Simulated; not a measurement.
# Zr2Pd5VSi6, a composed functional: a self-consistent calculation at fixed positions

Program: an electronic-structure code (development build), plane waves with its own PAW datasets. The cell is a crystal's, with a point defect. It was generated, and needn't be a real material.

## Input

Lengths are in Å, energies in eV and positions fractional. Keys for the starting density, mixing and convergence are left out.

```yaml
crystal:
  lattice:
    - [3.821752, -0.051267, 0.02615]
    - [2.015429, -7.569407, 0.035919]
    - [-0.048278, 0.02068, -6.787433]
  atoms:
    - { symbol: Zr, position: [0.013069, 0.988424, 0.743497] }
    - { symbol: Zr, position: [0.033302, 0.009031, 0.248471] }
    - { symbol: Pd, position: [0.176283, 0.651621, 0.427375] }
    - { symbol: Pd, position: [0.801568, 0.359384, 0.943494] }
    - { symbol: Pd, position: [0.834893, 0.335415, 0.544717] }
    - { symbol: V, position: [0.158825, 0.650393, 0.038111] }
    - { symbol: Pd, position: [0.662249, 0.662441, 0.756974] }
    - { symbol: Pd, position: [0.347509, 0.320153, 0.2573] }
    - { symbol: Si, position: [0.453486, 0.141386, 0.973622] }
    - { symbol: Si, position: [0.573586, 0.871142, 0.485397] }
    - { symbol: Si, position: [0.561208, 0.859426, 0.02943] }
    - { symbol: Si, position: [0.448384, 0.129987, 0.520823] }
    - { symbol: Si, position: [0.253243, 0.47843, 0.745658] }
    - { symbol: Si, position: [0.732504, 0.511331, 0.250685] }
kpoints:
  mp_grid: { grid: [5, 3, 3], shift: [0.5, 0.0, 0.0] }
magnetization:
  spin_polarized: false
scf:
  occupations: { method: fermi_dirac }
  lower_state_search: "off"
hamiltonian:
  pseudopotentials: { kind: paw }
  xc: { exchange: rpw86, correlation: lda }
basis:
  ecutwfc: 420
```

## Result

- Free energy: -50812.8440 eV per cell, -3629.4889 eV per atom (its zero depends on the PAW datasets)
- Energy extrapolated to zero smearing: -50812.7321 eV per cell
- Valence electrons: 151
- k-points at the start of the run: 23
- Spin: not polarised

Electrons near each atom are the smooth valence density's integral over a sphere (radii in Å: Zr 1.40, Pd 1.40, V 1.40, Si 1.40). The spheres may overlap, only waves up to 11 Å⁻¹ are summed, and the values aren't ionic charges.

| Atom | Electrons |
|---|---|
| Zr 1 | 10.29 |
| Zr 2 | 10.31 |
| Pd 3 | 17.65 |
| Pd 4 | 17.75 |
| Pd 5 | 17.74 |
| V 6 | 12.54 |
| Pd 7 | 17.86 |
| Pd 8 | 17.90 |
| Si 9 | 4.03 |
| Si 10 | 4.20 |
| Si 11 | 4.11 |
| Si 12 | 4.38 |
| Si 13 | 3.99 |
| Si 14 | 4.03 |

Long-wave Fourier components of the smooth valence density, as its integral over the cell times exp(-iG·r), in electrons:

| h k l | d, Å | Re | Im |
|---|---|---|---|
| 0 1 0 | 7.542 | -28.4 | -4.80 |
| 0 0 1 | 6.787 | -4.13 | 0.24 |
| 0 1 -1 | 5.059 | 10.5 | 1.77 |
| 0 1 1 | 5.030 | -11.4 | -1.35 |
| 0 2 0 | 3.771 | -13.8 | 2.02 |
| 1 1 0 | 3.728 | 18.7 | -4.31 |
| 1 0 0 | 3.680 | 15.1 | 2.86 |
| 0 0 2 | 3.393 | 0.30 | 8.74 |
| 0 2 -1 | 3.304 | -1.10 | 0.07 |
| 0 2 1 | 3.288 | 8.67 | 4.54 |
| 1 1 -1 | 3.288 | -32.2 | -3.40 |
| 1 0 -1 | 3.251 | 29.4 | 3.97 |
| 1 1 1 | 3.247 | 28.9 | -1.09 |
| 1 0 1 | 3.219 | -34.9 | 4.70 |

This state isn't known to be the ground state.
